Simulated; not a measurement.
# Li2La2Ti2O8, PBE: a self-consistent calculation at fixed positions

Program: an electronic-structure code (development build), plane waves with its own PAW datasets. The cell is disordered. It was generated, and needn't be a real material.

## Input

Lengths are in Å, energies in eV and positions fractional. Keys for the starting density, mixing and convergence are left out.

```yaml
crystal:
  lattice:
    - [5.581114, 0.484976, -0.725143]
    - [-0.918696, 5.383076, 0.21884]
    - [0.914054, -0.314711, 5.515495]
  atoms:
    - { symbol: Li, position: [0.092436, 0.1586, 0.369031] }
    - { symbol: Li, position: [0.706528, 0.703623, 0.748838] }
    - { symbol: La, position: [0.187262, 0.898717, 0.810937] }
    - { symbol: La, position: [0.713846, 0.202905, 0.712025] }
    - { symbol: Ti, position: [0.489954, 0.981971, 0.253642] }
    - { symbol: Ti, position: [0.403171, 0.522545, 0.441529] }
    - { symbol: O, position: [0.782845, 0.521008, 0.339032] }
    - { symbol: O, position: [0.018182, 0.490564, 0.520941] }
    - { symbol: O, position: [0.315461, 0.476335, 0.835071] }
    - { symbol: O, position: [0.820014, 0.610144, 0.064821] }
    - { symbol: O, position: [0.945273, 0.86281, 0.187737] }
    - { symbol: O, position: [0.83696, 0.147777, 0.127114] }
    - { symbol: O, position: [0.947115, 0.76315, 0.457703] }
    - { symbol: O, position: [0.537305, 0.483118, 0.017847] }
kpoints:
  mp_grid: { grid: [3, 4, 3], shift: [0.5, 0.0, 0.5] }
magnetization:
  spin_polarized: false
scf:
  occupations: { method: fermi_dirac }
  lower_state_search: "off"
hamiltonian:
  pseudopotentials: { kind: paw }
  xc: pbe
basis:
  ecutwfc: 420
```

## Result

- Free energy: -22427.0287 eV per cell, -1601.9306 eV per atom (its zero depends on the PAW datasets)
- Energy extrapolated to zero smearing: -22426.8304 eV per cell
- Valence electrons: 100
- k-points at the start of the run: 19
- Spin: not polarised

Electrons near each atom are the smooth valence density's integral over a sphere (radii in Å: Li 1.40, La 1.40, Ti 1.40, O 0.95). The spheres may overlap, only waves up to 11 Å⁻¹ are summed, and the values aren't ionic charges.

| Atom | Electrons |
|---|---|
| Li 1 | 3.51 |
| Li 2 | 3.40 |
| La 3 | 8.37 |
| La 4 | 8.42 |
| Ti 5 | 10.78 |
| Ti 6 | 10.92 |
| O 7 | 5.58 |
| O 8 | 5.64 |
| O 9 | 5.54 |
| O 10 | 5.58 |
| O 11 | 5.58 |
| O 12 | 5.55 |
| O 13 | 5.64 |
| O 14 | 5.55 |

Long-wave Fourier components of the smooth valence density, as the integral over the cell of the density times exp(-iG·r), in electrons:

| h k l | d, Å | Re | Im |
|---|---|---|---|
| 1 0 0 | 5.626 | -1.33 | 9.16 |
| 0 0 1 | 5.592 | -4.77 | -10.4 |
| 0 1 0 | 5.440 | -9.37 | 7.50 |
| 1 -1 0 | 4.089 | 1.89 | -6.78 |
| 1 0 1 | 4.019 | 6.11 | 5.75 |
| 0 1 -1 | 3.982 | 3.52 | 3.47 |
| 1 0 -1 | 3.915 | -12.5 | 4.67 |
| 0 1 1 | 3.822 | 12.0 | -6.59 |
| 1 1 0 | 3.754 | 7.65 | 6.34 |
| 1 -1 1 | 3.382 | 1.53 | -4.45 |
| 1 -1 -1 | 3.225 | 6.56 | -1.80 |
| 1 1 -1 | 3.132 | 9.29 | -12.1 |
| 1 1 1 | 3.102 | 2.26 | 5.14 |
| 2 0 0 | 2.813 | 5.93 | 14.5 |

This state isn't known to be the ground state.
